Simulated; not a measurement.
# O4F4Sb4, a composed functional: a self-consistent calculation at fixed positions

Program: an electronic-structure code (development build), plane waves with its own PAW datasets. The cell is a known structure type with other elements put in, at an estimated volume, with no exact symmetry. It was generated, and needn't be a real material.

## Input

Lengths are in Å, energies in eV and positions fractional. Keys for the starting density, mixing and convergence are left out.

```yaml
crystal:
  lattice:
    - [8.98151275, 0.03589173, 0.01816985]
    - [0.01658062, 4.11988065, -0.00773259]
    - [0.0112279, -0.01034389, 5.46537694]
  atoms:
    - { symbol: O, position: [0.09568, 0.747431, 0.091319] }
    - { symbol: O, position: [0.447378, 0.265059, 0.625907] }
    - { symbol: O, position: [0.536445, 0.766589, 0.366972] }
    - { symbol: O, position: [0.964109, 0.263082, 0.93722] }
    - { symbol: F, position: [0.253583, 0.259552, 0.096692] }
    - { symbol: F, position: [0.245081, 0.760826, 0.580436] }
    - { symbol: F, position: [0.768848, 0.236059, 0.470739] }
    - { symbol: F, position: [0.732739, 0.723765, 0.979419] }
    - { symbol: Sb, position: [0.073375, 0.273119, 0.23736] }
    - { symbol: Sb, position: [0.442059, 0.723204, 0.730628] }
    - { symbol: Sb, position: [0.574208, 0.304286, 0.279617] }
    - { symbol: Sb, position: [0.911684, 0.788993, 0.78677] }
kpoints:
  mp_grid: { grid: [2, 5, 4], shift: [0.5, 0.0, 0.5] }
magnetization:
  spin_polarized: false
scf:
  occupations: { method: fermi_dirac }
  lower_state_search: "off"
hamiltonian:
  pseudopotentials: { kind: paw }
  xc: { exchange: rpbe, correlation: pbe }
basis:
  ecutwfc: 420
```

## Result

- Free energy: -31489.2877 eV per cell, -2624.1073 eV per atom (its zero depends on the PAW datasets)
- Energy extrapolated to zero smearing: -31489.2877 eV per cell
- Valence electrons: 112
- k-points at the start of the run: 20
- Spin: not polarised

Electrons near each atom are the smooth valence density's integral over a sphere (radii in Å: O 0.95, F 0.96, Sb 1.40). The spheres may overlap, only waves up to 11 Å⁻¹ are summed, and the values aren't ionic charges.

| Atom | Electrons |
|---|---|
| O 1 | 5.61 |
| O 2 | 5.72 |
| O 3 | 5.73 |
| O 4 | 5.75 |
| F 5 | 6.83 |
| F 6 | 6.72 |
| F 7 | 6.70 |
| F 8 | 6.74 |
| Sb 9 | 13.71 |
| Sb 10 | 13.25 |
| Sb 11 | 13.09 |
| Sb 12 | 12.98 |

Long-wave Fourier components of the smooth valence density, as its integral over the cell times exp(-iG·r), in electrons:

| h k l | d, Å | Re | Im |
|---|---|---|---|
| 1 0 0 | 8.981 | -1.65 | -0.36 |
| 0 0 1 | 5.465 | 1.89 | -2.20 |
| 1 0 1 | 4.677 | 18.0 | -1.69 |
| 1 0 -1 | 4.660 | 22.0 | 1.42 |
| 2 0 0 | 4.491 | 17.8 | -2.25 |
| 0 1 0 | 4.120 | -5.17 | 0.17 |
| 1 1 0 | 3.756 | 4.55 | -2.68 |
| 1 -1 0 | 3.733 | 5.49 | 4.15 |
| 2 0 1 | 3.477 | -36.9 | -1.73 |
| 2 0 -1 | 3.463 | 36.1 | -3.50 |
| 0 1 -1 | 3.296 | 31.2 | -1.20 |
| 0 1 1 | 3.284 | -33.7 | 7.61 |
| 1 1 -1 | 3.098 | -14.4 | -4.70 |
| 1 1 1 | 3.093 | -22.2 | 3.08 |

This state isn't known to be the ground state.
